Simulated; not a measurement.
# AgBr, a composed functional: a self-consistent calculation at fixed positions

Program: an electronic-structure code (development build), plane waves with its own PAW datasets. The cell is a known structure type with other elements put in, then strained and with its atoms displaced. It was generated, and needn't be a real material.

## Input

Lengths are in Å, energies in eV and positions fractional. Keys for the starting density, mixing and convergence are left out.

```yaml
crystal:
  lattice:
    - [-0.010042, 2.99854, 2.961497]
    - [2.855708, 0.056491, 2.894965]
    - [3.028306, 3.104606, -0.116108]
  atoms:
    - { symbol: Ag, position: [0.980956, 0.017281, 0.992557] }
    - { symbol: Br, position: [0.505742, 0.476305, 0.496008] }
kpoints:
  mp_grid: { grid: [5, 5, 5], shift: [0.5, 0.0, 0.0] }
magnetization:
  spin_polarized: false
scf:
  occupations: { method: fermi_dirac }
  lower_state_search: "off"
hamiltonian:
  pseudopotentials: { kind: paw }
  xc: { exchange: { rpw86: 0.52, pbe: 0.48 }, correlation: vwn5 }
basis:
  ecutwfc: 420
```

## Result

- Free energy: -10510.5858 eV per cell, -5255.2929 eV per atom (its zero depends on the PAW datasets)
- Energy extrapolated to zero smearing: -10510.5857 eV per cell
- Valence electrons: 26
- k-points at the start of the run: 63
- Spin: not polarised

Electrons near each atom are the smooth valence density's integral over a sphere (radii in Å: Ag 1.40, Br 1.40). The spheres may overlap, only waves up to 11 Å⁻¹ are summed, and the values aren't ionic charges.

| Atom | Electrons |
|---|---|
| Ag 1 | 17.82 |
| Br 2 | 6.07 |

Long-wave Fourier components of the smooth valence density, as its integral over the cell times exp(-iG·r), in electrons:

| h k l | d, Å | Re | Im |
|---|---|---|---|
| 0 0 1 | 3.599 | 10.3 | 0.57 |
| 1 0 0 | 3.434 | 10.1 | 1.78 |
| 1 1 1 | 3.416 | 10.2 | 0.30 |
| 0 1 0 | 3.330 | 10.1 | -1.98 |
| 1 0 1 | 3.020 | 15.5 | 2.08 |
| 1 1 0 | 2.982 | 15.5 | 0.46 |
| 0 1 1 | 2.940 | 15.2 | -0.30 |
| 1 1 2 | 2.165 | 10.5 | 1.16 |
| 1 0 -1 | 2.160 | 10.5 | 0.61 |
| 0 1 -1 | 2.137 | 10.2 | -1.30 |
| 2 1 1 | 2.107 | 9.93 | 1.70 |
| 1 -1 0 | 2.052 | 9.41 | 1.83 |
| 1 2 1 | 2.033 | 9.45 | -0.20 |
| 1 0 2 | 1.860 | 7.00 | 1.61 |

This state isn't known to be the ground state.
